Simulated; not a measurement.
# Se2YRb, a composed functional: a self-consistent calculation at fixed positions

Program: an electronic-structure code (development build), plane waves with its own PAW datasets. The cell is a known structure type with other elements put in, at an estimated volume, with no exact symmetry. It was generated, and needn't be a real material.

## Input

Lengths are in Å, energies in eV and positions fractional. Keys for the starting density, mixing and convergence are left out.

```yaml
crystal:
  lattice:
    - [2.09472583, 3.62970653, 0.00012219]
    - [-2.09339979, 3.62894136, -0.00203513]
    - [0.00353243, -2.42158309, 7.70986024]
  atoms:
    - { symbol: Se, position: [0.212519, 0.265831, 0.690239] }
    - { symbol: Se, position: [0.706614, 0.809172, 0.271654] }
    - { symbol: "Y", position: [0.51355, 0.463699, 0.52894] }
    - { symbol: Rb, position: [0.042437, 0.984468, 0.991832] }
kpoints:
  mp_grid: { grid: [5, 5, 3], shift: [0.5, 0.5, 0.5] }
magnetization:
  spin_polarized: false
scf:
  occupations: { method: fermi_dirac, width: 0.0187 }
  lower_state_search: "off"
hamiltonian:
  pseudopotentials: { kind: paw }
  xc:
    exchange: { pbe: { weight: 1.0, kappa: 1.088, mu: 0.2061 } }
    correlation: lyp
basis:
  ecutwfc: 420
```

## Result

- Free energy: -18040.5419 eV per cell, -4510.1355 eV per atom (its zero depends on the PAW datasets)
- Energy extrapolated to zero smearing: -18040.5419 eV per cell
- Valence electrons: 52
- k-points at the start of the run: 38
- Spin: not polarised

Electrons near each atom are the smooth valence density's integral over a sphere (radii in Å: Se 1.40, Y 1.40, Rb 1.40). The spheres may overlap, only waves up to 11 Å⁻¹ are summed, and the values aren't ionic charges.

| Atom | Electrons |
|---|---|
| Se 1 | 15.31 |
| Se 2 | 15.07 |
| Y 3 | 8.88 |
| Rb 4 | 7.51 |

Long-wave Fourier components of the smooth valence density, as its integral over the cell times exp(-iG·r), in electrons:

| h k l | d, Å | Re | Im |
|---|---|---|---|
| 0 0 1 | 7.709 | -9.16 | 1.07 |
| 0 0 2 | 3.855 | -9.83 | -7.00 |
| 1 1 -1 | 3.586 | 2.44 | -3.43 |
| 1 0 0 | 3.585 | -1.71 | -0.94 |
| 0 1 0 | 3.583 | 2.23 | -1.74 |
| 1 1 0 | 3.462 | -12.9 | -0.36 |
| 0 1 -1 | 3.462 | -11.8 | 10.9 |
| 1 0 -1 | 3.461 | -12.1 | -4.06 |
| 1 1 -2 | 3.075 | 28.9 | -3.11 |
| 1 0 1 | 3.074 | 29.6 | 5.62 |
| 0 1 1 | 3.071 | 30.1 | -1.49 |
| 0 1 -2 | 2.856 | 6.74 | -6.40 |
| 1 1 1 | 2.855 | 6.62 | 0.76 |
| 1 0 -2 | 2.854 | 9.61 | -2.58 |

This state isn't known to be the ground state.
